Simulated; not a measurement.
# Ta2S4Fe2, PBE: a self-consistent calculation at fixed positions

Program: an electronic-structure code (development build), plane waves with its own PAW datasets. The cell is a known structure type with other elements put in, at an estimated volume. It was generated, and needn't be a real material.

## Input

Lengths are in Å, energies in eV and positions fractional. Keys for the starting density, mixing and convergence are left out.

```yaml
crystal:
  lattice:
    - [1.543037, 2.672616, 0.0]
    - [-1.543037, 2.672616, 0.0]
    - [0.0, 0.0, 16.276181]
  atoms:
    - { symbol: Ta, position: [0.3333, 0.3334, 0.25] }
    - { symbol: Ta, position: [0.6666, 0.6667, 0.75] }
    - { symbol: S, position: [0.0, 0.0, 0.1606] }
    - { symbol: S, position: [0.0, 0.0, 0.6606] }
    - { symbol: S, position: [0.0, 0.0, 0.3394] }
    - { symbol: S, position: [0.0, 0.0, 0.8394] }
    - { symbol: Fe, position: [0.0, 0.0, 0.0], spin: 4.0 }
    - { symbol: Fe, position: [0.0, 0.0, 0.5], spin: -4.0 }
kpoints:
  mp_grid: { grid: [7, 7, 2], shift: [0.0, 0.0, 0.5] }
magnetization:
  spin_polarized: true
  magnetic_field: -34.17
scf:
  occupations: { method: fermi_dirac, width: 0.0709 }
hamiltonian:
  pseudopotentials: { kind: paw }
  xc: pbe
basis:
  ecutwfc: 420
```

## Result

- Free energy: -32434.5983 eV per cell, -4054.3248 eV per atom (its zero depends on the PAW datasets)
- Energy extrapolated to zero smearing: -32434.5410 eV per cell
- Valence electrons: 82
- k-points at the start of the run: 28
- Spin: collinear
- Total spin moment of the cell: about 0.0 μB

Electrons near each atom are the smooth valence density's integral over a sphere (radii in Å: Ta 1.40, S 1.32, Fe 1.40). The spheres may overlap, only waves up to 11 Å⁻¹ are summed, and the values aren't ionic charges. The spin moments are the program's own, from other spheres that don't overlap.

| Atom | Electrons | Spin moment, μB |
|---|---|---|
| Ta 1 | 12.20 | 0.00 |
| Ta 2 | 12.20 | 0.00 |
| S 3 | 5.86 | -0.01 |
| S 4 | 5.86 | 0.01 |
| S 5 | 5.86 | 0.01 |
| S 6 | 5.86 | -0.01 |
| Fe 7 | 14.93 | 3.07 |
| Fe 8 | 14.93 | -3.07 |

Long-wave Fourier components of the smooth valence density, as its integral over the cell times exp(-iG·r), in electrons:

| h k l | d, Å | Re | Im |
|---|---|---|---|
| 0 0 2 | 8.138 | -2.45 | 0.00 |
| 0 0 4 | 4.069 | 34.1 | 0.00 |
| 0 0 6 | 2.713 | 18.3 | 0.00 |
| 1 0 0 | 2.673 | 23.8 | 0.00 |
| 0 1 0 | 2.673 | 23.8 | 0.00 |
| 1 1 0 | 2.673 | 23.8 | 0.00 |
| 1 0 1 | 2.637 | -9.77 | 0.00 |
| 1 0 -1 | 2.637 | 9.77 | 0.00 |
| 0 1 1 | 2.637 | -9.77 | 0.00 |
| 0 1 -1 | 2.637 | 9.77 | 0.00 |
| 1 1 1 | 2.637 | 9.77 | 0.00 |
| 1 1 -1 | 2.637 | -9.77 | 0.00 |
| 1 0 2 | 2.539 | 22.4 | 0.00 |
| 1 0 -2 | 2.539 | 22.4 | 0.00 |

This state isn't known to be the ground state.
